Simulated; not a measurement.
# Rh4Sc4As4, r2SCAN: a self-consistent calculation at fixed positions

Program: an electronic-structure code (development build), plane waves with its own PAW datasets. The cell is a known structure type with other elements put in, then strained and with its atoms displaced. It was generated, and needn't be a real material.

## Input

Lengths are in Å, energies in eV and positions fractional. Keys for the starting density, mixing and convergence are left out.

```yaml
crystal:
  lattice:
    - [6.677078, -0.099985, 0.086755]
    - [-0.060237, 3.988261, -0.020024]
    - [0.101191, -0.038768, 7.839031]
  atoms:
    - { symbol: Rh, position: [0.879631, 0.327545, 0.075136] }
    - { symbol: Rh, position: [0.618492, 0.762845, 0.552984] }
    - { symbol: Rh, position: [0.400578, 0.146686, 0.474672] }
    - { symbol: Rh, position: [0.173369, 0.726775, 0.946677] }
    - { symbol: Sc, position: [0.006125, 0.248111, 0.718024] }
    - { symbol: Sc, position: [0.522168, 0.719513, 0.185783] }
    - { symbol: Sc, position: [0.451956, 0.24129, 0.796875] }
    - { symbol: Sc, position: [0.05433, 0.746333, 0.330267] }
    - { symbol: As, position: [0.252633, 0.192412, 0.142137] }
    - { symbol: As, position: [0.245821, 0.77727, 0.647425] }
    - { symbol: As, position: [0.756925, 0.268137, 0.371947] }
    - { symbol: As, position: [0.708208, 0.737488, 0.837657] }
kpoints:
  mp_grid: { grid: [3, 5, 3], shift: [0.5, 0.0, 0.5] }
magnetization:
  spin_polarized: false
scf:
  occupations: { method: gaussian, width: 0.0167 }
  lower_state_search: "off"
hamiltonian:
  pseudopotentials: { kind: paw }
  xc: r2scan
basis:
  ecutwfc: 500
```

## Result

- Free energy: -53691.4451 eV per cell, -4474.2871 eV per atom (its zero depends on the PAW datasets)
- Energy extrapolated to zero smearing: -53691.4446 eV per cell
- Valence electrons: 172
- k-points at the start of the run: 23
- Spin: not polarised

Electrons near each atom are the smooth valence density's integral over a sphere (radii in Å: Rh 1.40, Sc 1.40, As 1.40). The spheres may overlap, only waves up to 11 Å⁻¹ are summed, and the values aren't ionic charges.

| Atom | Electrons |
|---|---|
| Rh 1 | 16.26 |
| Rh 2 | 16.72 |
| Rh 3 | 16.81 |
| Rh 4 | 16.46 |
| Sc 5 | 9.58 |
| Sc 6 | 9.50 |
| Sc 7 | 9.80 |
| Sc 8 | 9.53 |
| As 9 | 14.42 |
| As 10 | 14.84 |
| As 11 | 14.39 |
| As 12 | 14.36 |

Long-wave Fourier components of the smooth valence density, as its integral over the cell times exp(-iG·r), in electrons:

| h k l | d, Å | Re | Im |
|---|---|---|---|
| 0 0 1 | 7.837 | -3.48 | 4.23 |
| 1 0 0 | 6.673 | -8.31 | -7.22 |
| 1 0 1 | 5.146 | 27.6 | -11.4 |
| 1 0 -1 | 5.018 | 18.5 | 0.05 |
| 0 1 0 | 3.987 | 3.68 | 4.53 |
| 0 0 2 | 3.918 | 5.71 | -4.70 |
| 0 1 -1 | 3.567 | 8.49 | -2.72 |
| 0 1 1 | 3.540 | -35.6 | 0.58 |
| 1 -1 0 | 3.468 | -14.5 | -7.47 |
| 1 0 2 | 3.417 | -22.4 | -0.24 |
| 1 1 0 | 3.378 | -6.37 | -20.3 |
| 1 0 -2 | 3.342 | 12.3 | -1.70 |
| 2 0 0 | 3.337 | -18.5 | -5.92 |
| 1 -1 1 | 3.197 | -3.96 | 11.3 |

This state isn't known to be the ground state.
